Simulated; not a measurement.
# Cl6Ru2, a composed functional: a self-consistent calculation at fixed positions

Program: an electronic-structure code (development build), plane waves with its own PAW datasets. The cell is strained, with displaced atoms. It was generated, and needn't be a real material.

## Input

Lengths are in Å, energies in eV and positions fractional. Keys for the starting density, mixing and convergence are left out.

```yaml
crystal:
  lattice:
    - [6.351748, -0.060362, -0.08532]
    - [-3.228149, 5.38222, 0.203969]
    - [-0.078745, 0.17191, 5.598592]
  atoms:
    - { symbol: Cl, position: [0.318647, 0.009133, 0.259022] }
    - { symbol: Cl, position: [0.313689, 0.287548, 0.758311] }
    - { symbol: Cl, position: [0.984826, 0.310218, 0.234351] }
    - { symbol: Cl, position: [0.695217, 0.013616, 0.694677] }
    - { symbol: Cl, position: [0.69128, 0.692384, 0.27517] }
    - { symbol: Cl, position: [0.998764, 0.696376, 0.759392] }
    - { symbol: Ru, position: [0.990684, 0.014542, 0.998107] }
    - { symbol: Ru, position: [0.994354, 0.992069, 0.50268] }
kpoints:
  mp_grid: { grid: [2, 2, 2], shift: [0, 0, 0] }
magnetization:
  spin_polarized: false
scf:
  occupations: { method: fermi_dirac, width: 0.0507 }
hamiltonian:
  pseudopotentials: { kind: paw }
  xc: { exchange: pbe, correlation: pbe, exx: { coeff: 0.431 } }
basis:
  ecutwfc: 420
```

## Result

The hybrid ran on the mesh above. Its free energy and density were then corrected to a 4×4×3 mesh, by adding the change that a PBE run showed between the two meshes.

- Free energy: -18252.3521 eV per cell, -2281.5440 eV per atom (its zero depends on the PAW datasets)
- Valence electrons: 74
- k-points at the start of the run: 8
- Spin: not polarised

Electrons near each atom are the smooth valence density's integral over a sphere (radii in Å: Cl 1.28, Ru 1.40). The spheres may overlap, only waves up to 11 Å⁻¹ are summed, and the values aren't ionic charges.

| Atom | Electrons |
|---|---|
| Cl 1 | 6.20 |
| Cl 2 | 6.31 |
| Cl 3 | 6.26 |
| Cl 4 | 6.26 |
| Cl 5 | 6.31 |
| Cl 6 | 6.27 |
| Ru 7 | 15.06 |
| Ru 8 | 15.23 |

Long-wave Fourier components of the smooth valence density, as the integral over the cell of the density times exp(-iG·r), in electrons:

| h k l | d, Å | Re | Im |
|---|---|---|---|
| 0 0 1 | 5.589 | -1.95 | 0.13 |
| 1 -1 0 | 5.502 | 29.0 | 0.49 |
| 1 0 0 | 5.416 | 29.3 | 2.04 |
| 0 1 0 | 5.344 | 30.3 | -1.46 |
| 1 -1 -1 | 4.032 | -1.16 | -0.07 |
| 0 1 1 | 3.985 | -1.67 | -1.80 |
| 1 0 1 | 3.905 | 2.15 | -1.15 |
| 1 0 -1 | 3.874 | 0.89 | -2.54 |
| 1 -1 1 | 3.819 | 0.81 | 1.63 |
| 0 1 -1 | 3.751 | -2.03 | -3.29 |
| 2 -1 0 | 3.175 | 8.01 | 2.34 |
| 1 -2 0 | 3.131 | 9.65 | 1.09 |
| 1 1 0 | 3.083 | 9.06 | 0.41 |
| 1 -2 -1 | 2.812 | 15.9 | 2.23 |

This state isn't known to be the ground state.
